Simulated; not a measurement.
# Rh3YPb, PBE0: a self-consistent calculation at fixed positions

Program: an electronic-structure code (development build), plane waves with its own PAW datasets. The cell is a known structure type with other elements put in, at an estimated volume. It was generated, and needn't be a real material.

## Input

Lengths are in Å, energies in eV and positions fractional. Keys for the starting density, mixing and convergence are left out.

```yaml
crystal:
  lattice:
    - [4.487261, 0.0, 0.0]
    - [0.0, 4.487261, 0.0]
    - [0.0, 0.0, 4.487261]
  atoms:
    - { symbol: Rh, position: [0.0, 0.5, 0.5] }
    - { symbol: Rh, position: [0.5, 0.0, 0.5] }
    - { symbol: Rh, position: [0.5, 0.5, 0.0] }
    - { symbol: "Y", position: [0.0, 0.0, 0.0] }
    - { symbol: Pb, position: [0.5, 0.5, 0.5] }
kpoints:
  mp_grid: { grid: [2, 2, 2], shift: [0, 0, 0] }
magnetization:
  spin_polarized: false
scf:
  occupations: { method: fermi_dirac, width: 0.0741 }
hamiltonian:
  pseudopotentials: { kind: paw }
  xc: pbe0
basis:
  ecutwfc: 420
```

## Result

The hybrid ran on the mesh above. Its free energy and density were then corrected to a 4×4×4 mesh, by adding the change that a PBE run showed between the two meshes.

- Free energy: -34965.4762 eV per cell, -6993.0952 eV per atom (its zero depends on the PAW datasets)
- Valence electrons: 76
- k-points at the start of the run: 4
- Spin: not polarised

Electrons near each atom are the smooth valence density's integral over a sphere (radii in Å: Rh 1.40, Y 1.40, Pb 1.40). The spheres may overlap, only waves up to 11 Å⁻¹ are summed, and the values aren't ionic charges.

| Atom | Electrons |
|---|---|
| Rh 1 | 16.82 |
| Rh 2 | 16.82 |
| Rh 3 | 16.82 |
| Y 4 | 8.67 |
| Pb 5 | 13.81 |

Long-wave Fourier components of the smooth valence density, as its integral over the cell times exp(-iG·r), in electrons:

| h k l | d, Å | Re | Im |
|---|---|---|---|
| 0 0 1 | 4.487 | -16.6 | 0.00 |
| 0 1 0 | 4.487 | -16.6 | 0.00 |
| 1 0 0 | 4.487 | -16.6 | 0.00 |
| 0 1 1 | 3.173 | 2.05 | 0.00 |
| 0 1 -1 | 3.173 | 2.05 | 0.00 |
| 1 0 1 | 3.173 | 2.05 | 0.00 |
| 1 0 -1 | 3.173 | 2.05 | 0.00 |
| 1 1 0 | 3.173 | 2.05 | 0.00 |
| 1 -1 0 | 3.173 | 2.05 | 0.00 |
| 1 1 1 | 2.591 | 26.1 | 0.00 |
| 1 1 -1 | 2.591 | 26.1 | 0.00 |
| 1 -1 1 | 2.591 | 26.1 | 0.00 |
| 1 -1 -1 | 2.591 | 26.1 | 0.00 |
| 0 0 2 | 2.244 | 32.4 | 0.00 |

This state isn't known to be the ground state.
